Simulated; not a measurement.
# Cu2Ag2S2, r2SCAN: a self-consistent calculation at fixed positions

Program: an electronic-structure code (development build), plane waves with its own PAW datasets. The cell matches entry 9011275 of the Crystallography Open Database, at 0.983 times its volume per atom.

## Input

Lengths are in Å, energies in eV and positions fractional. Keys for the starting density, mixing and convergence are left out.

```yaml
crystal:
  lattice:
    - [2.01821391, 3.29010136, 0.0]
    - [2.01821391, -3.29010136, 0.0]
    - [0.0, 0.0, -7.92269535]
  atoms:
    - { symbol: Cu, position: [0.4328, 0.5672, 0.7514] }
    - { symbol: Cu, position: [0.5672, 0.4328, 0.2514] }
    - { symbol: Ag, position: [0.995, 0.005, 0.5] }
    - { symbol: Ag, position: [0.005, 0.995, 0.0] }
    - { symbol: S, position: [0.7859, 0.2141, 0.7516] }
    - { symbol: S, position: [0.2141, 0.7859, 0.2516] }
kpoints:
  mp_grid: { grid: [5, 5, 3], shift: [0.5, 0.5, 0.0] }
magnetization:
  spin_polarized: false
scf:
  occupations: { method: fermi_dirac }
  lower_state_search: "off"
hamiltonian:
  pseudopotentials: { kind: paw }
  xc: r2scan
basis:
  ecutwfc: 500
```

## Result

- Free energy: -30283.0162 eV per cell, -5047.1694 eV per atom (its zero depends on the PAW datasets)
- Energy extrapolated to zero smearing: -30283.0159 eV per cell
- Valence electrons: 88
- k-points at the start of the run: 18
- Spin: not polarised

Electrons near each atom are the smooth valence density's integral over a sphere (radii in Å: Cu 1.40, Ag 1.40, S 1.32). The spheres may overlap, only waves up to 11 Å⁻¹ are summed, and the values aren't ionic charges.

| Atom | Electrons |
|---|---|
| Cu 1 | 18.78 |
| Cu 2 | 18.78 |
| Ag 3 | 18.04 |
| Ag 4 | 18.04 |
| S 5 | 5.59 |
| S 6 | 5.59 |

Long-wave Fourier components of the smooth valence density, as the integral over the cell of the density times exp(-iG·r), in electrons:

| h k l | d, Å | Re | Im |
|---|---|---|---|
| 0 0 2 | 3.961 | -10.1 | 0.71 |
| 1 0 0 | 3.441 | 0.92 | 0.00 |
| 0 1 0 | 3.441 | 0.92 | 0.00 |
| 1 -1 0 | 3.290 | 41.5 | 0.00 |
| 1 0 1 | 3.156 | 6.69 | -0.87 |
| 1 0 -1 | 3.156 | -6.69 | -0.87 |
| 0 1 1 | 3.156 | -6.69 | 0.87 |
| 0 1 -1 | 3.156 | 6.69 | 0.87 |
| 1 -1 1 | 3.038 | -24.2 | -1.38 |
| 1 -1 -1 | 3.038 | 24.2 | -1.38 |
| 1 0 2 | 2.598 | 46.4 | -0.42 |
| 1 0 -2 | 2.598 | 46.4 | 0.42 |
| 0 1 2 | 2.598 | 46.4 | -0.42 |
| 0 1 -2 | 2.598 | 46.4 | 0.42 |

This state isn't known to be the ground state.
